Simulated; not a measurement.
# Tb2Sb2, r2SCAN +U: a self-consistent calculation at fixed positions

Program: an electronic-structure code (development build), plane waves with its own PAW datasets. The cell matches entry 9008738 of the Crystallography Open Database, at 1.024 times its volume per atom.

## Input

Lengths are in Å, energies in eV and positions fractional. Keys for the starting density, mixing and convergence are left out.

```yaml
crystal:
  lattice:
    - [3.11513331, 6.23026662, 3.11513331]
    - [3.11513331, 0.0, 3.11513331]
    - [-3.11513331, 0.0, 3.11513331]
  atoms:
    - { symbol: Tb, position: [0.0, 0.0, 0.0], spin: 6.0 }
    - { symbol: Tb, position: [0.5, 0.0, 0.5], spin: -6.0 }
    - { symbol: Sb, position: [0.0, 0.5, 0.5] }
    - { symbol: Sb, position: [0.5, 0.5, 0.0] }
kpoints:
  mp_grid: { grid: [3, 5, 4], shift: [0.5, 0.5, 0.5] }
magnetization:
  spin_polarized: true
scf:
  occupations: { method: fermi_dirac, width: 0.122 }
hamiltonian:
  pseudopotentials: { kind: paw }
  xc: r2scan
  hubbard: { projectors: atomic, sites: [{ species: Tb, l: f, u_eff: 2.83 }] }
basis:
  ecutwfc: 500
```

## Result

- Free energy: -32917.3143 eV per cell, -8229.3286 eV per atom (its zero depends on the PAW datasets)
- Energy extrapolated to zero smearing: -32917.3034 eV per cell
- Valence electrons: 68
- k-points at the start of the run: 16
- Spin: collinear
- Total spin moment of the cell: about 0.0 μB

Electrons near each atom are the smooth valence density's integral over a sphere (radii in Å: Tb 1.40, Sb 1.40). The spheres may overlap, only waves up to 11 Å⁻¹ are summed, and the values aren't ionic charges. The spin moments are the program's own, from other spheres that don't overlap.

| Atom | Electrons | Spin moment, μB |
|---|---|---|
| Tb 1 | 16.62 | 6.06 |
| Tb 2 | 16.62 | -6.06 |
| Sb 3 | 13.34 | -0.03 |
| Sb 4 | 13.34 | 0.03 |

Long-wave Fourier components of the smooth valence density, as its integral over the cell times exp(-iG·r), in electrons:

| h k l | d, Å | Re | Im |
|---|---|---|---|
| 0 1 0 | 3.597 | 5.35 | 0.00 |
| 1 0 1 | 3.597 | 5.35 | 0.00 |
| 1 0 -1 | 3.597 | 5.35 | 0.00 |
| 2 1 0 | 3.597 | 5.35 | 0.00 |
| 1 1 -1 | 3.115 | 41.9 | 0.00 |
| 1 1 1 | 3.115 | 41.9 | 0.00 |
| 2 0 0 | 3.115 | 41.9 | 0.00 |
| 1 -1 1 | 2.203 | 30.2 | 0.00 |
| 2 2 0 | 2.203 | 30.2 | 0.00 |
| 0 0 2 | 2.203 | 30.2 | 0.00 |
| 1 -1 -1 | 2.203 | 30.2 | 0.00 |
| 3 1 1 | 2.203 | 30.2 | 0.00 |
| 3 1 -1 | 2.203 | 30.2 | 0.00 |
| 1 2 -1 | 1.879 | 3.32 | 0.00 |

This state isn't known to be the ground state. An open f shell has many self-consistent states, and a run often ends in a higher one.
